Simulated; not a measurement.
# Gd3Pd3Cd3, PBE: a self-consistent calculation at fixed positions

Program: an electronic-structure code (development build), plane waves with its own PAW datasets. The cell is strained, with displaced atoms. It was generated, and needn't be a real material.

## Input

Lengths are in Å, energies in eV and positions fractional. Keys for the starting density, mixing and convergence are left out.

```yaml
crystal:
  lattice:
    - [3.754932, 6.517351, -0.002331]
    - [-3.722761, 6.498777, -0.014195]
    - [0.00613, -0.00493, 3.89272]
  atoms:
    - { symbol: Gd, position: [0.59648, 0.39551, 0.992283] }
    - { symbol: Gd, position: [0.394227, 0.012819, 0.018087] }
    - { symbol: Gd, position: [0.023364, 0.574899, 0.987422] }
    - { symbol: Pd, position: [0.003614, 0.003543, 0.042277] }
    - { symbol: Pd, position: [0.679054, 0.655246, 0.487519] }
    - { symbol: Pd, position: [0.328311, 0.366595, 0.488577] }
    - { symbol: Cd, position: [0.288758, 0.705157, 0.56276] }
    - { symbol: Cd, position: [0.750065, 0.00285, 0.529393] }
    - { symbol: Cd, position: [0.973593, 0.27552, 0.434716] }
kpoints:
  mp_grid: { grid: [3, 3, 5], shift: [0.5, 0.0, 0.5] }
magnetization:
  spin_polarized: false
scf:
  occupations: { method: fermi_dirac }
  lower_state_search: "off"
hamiltonian:
  pseudopotentials: { kind: paw }
  xc: pbe
basis:
  ecutwfc: 420
```

## Result

- Free energy: -73661.9882 eV per cell, -8184.6654 eV per atom (its zero depends on the PAW datasets)
- Energy extrapolated to zero smearing: -73660.6928 eV per cell
- Valence electrons: 168
- k-points at the start of the run: 23
- Spin: not polarised

Electrons near each atom are the smooth valence density's integral over a sphere (radii in Å: Gd 1.40, Pd 1.40, Cd 1.40). The spheres may overlap, only waves up to 11 Å⁻¹ are summed, and the values aren't ionic charges.

| Atom | Electrons |
|---|---|
| Gd 1 | 15.97 |
| Gd 2 | 15.83 |
| Gd 3 | 15.93 |
| Pd 4 | 17.41 |
| Pd 5 | 17.37 |
| Pd 6 | 17.54 |
| Cd 7 | 19.04 |
| Cd 8 | 18.88 |
| Cd 9 | 19.03 |

Long-wave Fourier components of the smooth valence density, as its integral over the cell times exp(-iG·r), in electrons:

| h k l | d, Å | Re | Im |
|---|---|---|---|
| 1 1 0 | 6.508 | 10.9 | 2.45 |
| 1 0 0 | 6.498 | 5.42 | 0.50 |
| 0 1 0 | 6.470 | -4.31 | -3.51 |
| 0 0 1 | 3.893 | -20.3 | -2.90 |
| 2 1 0 | 3.761 | 9.03 | -6.95 |
| 1 2 0 | 3.745 | 5.63 | 2.06 |
| 1 -1 0 | 3.739 | 4.55 | 14.6 |
| 1 1 -1 | 3.345 | 11.9 | -6.03 |
| 1 0 1 | 3.341 | 9.42 | -14.2 |
| 0 1 -1 | 3.341 | 22.5 | -0.87 |
| 1 0 -1 | 3.337 | 3.98 | 1.88 |
| 1 1 1 | 3.337 | -8.17 | 1.87 |
| 0 1 1 | 3.330 | 0.39 | -6.22 |
| 2 2 0 | 3.254 | 1.83 | 4.08 |

This state isn't known to be the ground state.
